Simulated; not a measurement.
# Br2F8Rb2, PBE with spin-orbit coupling: a self-consistent calculation at fixed positions

Program: an electronic-structure code (development build), plane waves with its own PAW datasets. The cell matches entry 1541190 of the Crystallography Open Database, at 1.044 times its volume per atom.

## Input

Lengths are in Å, energies in eV and positions fractional. Keys for the starting density, mixing and convergence are left out.

```yaml
crystal:
  lattice:
    - [0.0, 6.443816, 0.0]
    - [6.443816, 0.0, 0.0]
    - [3.221908, 3.221908, -5.828452]
  atoms:
    - { symbol: Br, position: [0.5, 0.0, 0.0] }
    - { symbol: Br, position: [0.0, 0.5, 0.0] }
    - { symbol: F, position: [0.7652, 0.2652, 0.7676] }
    - { symbol: F, position: [0.2652, 0.4672, 0.7676] }
    - { symbol: F, position: [0.4672, 0.9672, 0.7676] }
    - { symbol: F, position: [0.9672, 0.7652, 0.7676] }
    - { symbol: F, position: [0.7348, 0.5328, 0.2324] }
    - { symbol: F, position: [0.2348, 0.7348, 0.2324] }
    - { symbol: F, position: [0.0328, 0.2348, 0.2324] }
    - { symbol: F, position: [0.5328, 0.0328, 0.2324] }
    - { symbol: Rb, position: [0.0, 0.0, 0.0] }
    - { symbol: Rb, position: [0.5, 0.5, 0.0] }
kpoints:
  mp_grid: { grid: [3, 3, 3], shift: [0.0, 0.0, 0.0] }
magnetization:
  noncollinear: true
  spin_orbit: true
scf:
  occupations: { method: fermi_dirac }
hamiltonian:
  pseudopotentials: { kind: paw_fr }
  xc: pbe
basis:
  ecutwfc: 420
```

## Result

- Free energy: -18565.6601 eV per cell, -1547.1383 eV per atom (its zero depends on the PAW datasets)
- Energy extrapolated to zero smearing: -18565.6601 eV per cell
- Valence electrons: 88
- k-points at the start of the run: 6
- Spin: spinor wavefunctions, with every site's spin moment under 0.01 μB

Electrons near each atom are the smooth valence density's integral over a sphere (radii in Å: Br 1.40, F 0.96, Rb 1.40). The spheres may overlap, only waves up to 11 Å⁻¹ are summed, and the values aren't ionic charges.

| Atom | Electrons |
|---|---|
| Br 1 | 6.62 |
| Br 2 | 6.62 |
| F 3 | 6.65 |
| F 4 | 6.65 |
| F 5 | 6.65 |
| F 6 | 6.65 |
| F 7 | 6.65 |
| F 8 | 6.65 |
| F 9 | 6.65 |
| F 10 | 6.65 |
| Rb 11 | 7.51 |
| Rb 12 | 7.51 |

Long-wave Fourier components of the smooth valence density, as its integral over the cell times exp(-iG·r), in electrons:

| h k l | d, Å | Re | Im |
|---|---|---|---|
| 0 0 1 | 5.829 | 30.0 | 0.00 |
| 1 1 1 | 4.556 | -14.2 | 0.00 |
| 1 -1 0 | 4.556 | -14.2 | 0.00 |
| 1 1 0 | 3.590 | 1.68 | 0.00 |
| 1 1 2 | 3.590 | 1.68 | 0.00 |
| 1 -1 1 | 3.590 | 1.68 | 0.00 |
| 1 -1 -1 | 3.590 | 1.68 | 0.00 |
| 0 2 1 | 3.222 | 1.36 | 0.00 |
| 2 0 1 | 3.222 | 1.36 | 0.00 |
| 0 0 2 | 2.914 | -28.5 | 0.00 |
| 0 2 0 | 2.820 | 10.7 | 0.00 |
| 0 2 2 | 2.820 | 10.7 | 0.00 |
| 2 0 0 | 2.820 | 10.7 | 0.00 |
| 2 0 2 | 2.820 | 10.7 | 0.00 |

This state isn't known to be the ground state.
